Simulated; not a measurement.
# Zn2AgCa, PBEsol: a self-consistent calculation at fixed positions

Program: an electronic-structure code (development build), plane waves with its own PAW datasets. The cell is a known structure type with other elements put in, then strained and with its atoms displaced. It was generated, and needn't be a real material.

## Input

Lengths are in Å, energies in eV and positions fractional. Keys for the starting density, mixing and convergence are left out.

```yaml
crystal:
  lattice:
    - [0.024016, 3.287748, 3.247037]
    - [3.247082, 0.028135, 3.242918]
    - [3.293798, 3.330345, -0.018582]
  atoms:
    - { symbol: Zn, position: [0.242616, 0.259075, 0.253728] }
    - { symbol: Zn, position: [0.745327, 0.766949, 0.749876] }
    - { symbol: Ag, position: [0.993085, 0.00586, 0.003035] }
    - { symbol: Ca, position: [0.502211, 0.499934, 0.501492] }
kpoints:
  mp_grid: { grid: [5, 5, 5], shift: [0.5, 0.5, 0.0] }
magnetization:
  spin_polarized: false
scf:
  occupations: { method: gaussian, width: 0.0924 }
  lower_state_search: "off"
hamiltonian:
  pseudopotentials: { kind: paw }
  xc: pbesol
basis:
  ecutwfc: 420
```

## Result

- Free energy: -15878.3664 eV per cell, -3969.5916 eV per atom (its zero depends on the PAW datasets)
- Energy extrapolated to zero smearing: -15878.3605 eV per cell
- Valence electrons: 53
- k-points at the start of the run: 63
- Spin: not polarised

Electrons near each atom are the smooth valence density's integral over a sphere (radii in Å: Zn 1.40, Ag 1.40, Ca 1.40). The spheres may overlap, only waves up to 11 Å⁻¹ are summed, and the values aren't ionic charges.

| Atom | Electrons |
|---|---|
| Zn 1 | 11.23 |
| Zn 2 | 11.23 |
| Ag 3 | 18.13 |
| Ca 4 | 8.68 |

Long-wave Fourier components of the smooth valence density, as its integral over the cell times exp(-iG·r), in electrons:

| h k l | d, Å | Re | Im |
|---|---|---|---|
| 0 0 1 | 3.816 | 7.64 | -0.21 |
| 1 1 1 | 3.787 | 7.46 | -0.01 |
| 1 0 0 | 3.751 | 7.98 | 0.73 |
| 0 1 0 | 3.744 | 8.29 | -0.58 |
| 1 0 1 | 3.294 | 1.78 | -0.29 |
| 0 1 1 | 3.258 | 1.78 | 0.84 |
| 1 1 0 | 3.254 | 1.75 | 0.78 |
| 1 1 2 | 2.342 | 28.7 | -1.41 |
| 0 1 -1 | 2.320 | 28.5 | -1.14 |
| 1 0 -1 | 2.310 | 28.4 | 1.30 |
| 2 1 1 | 2.310 | 28.4 | -0.10 |
| 1 2 1 | 2.294 | 28.1 | -2.51 |
| 1 -1 0 | 2.292 | 28.1 | 2.42 |
| 1 0 2 | 1.998 | 4.87 | 0.17 |

This state isn't known to be the ground state.
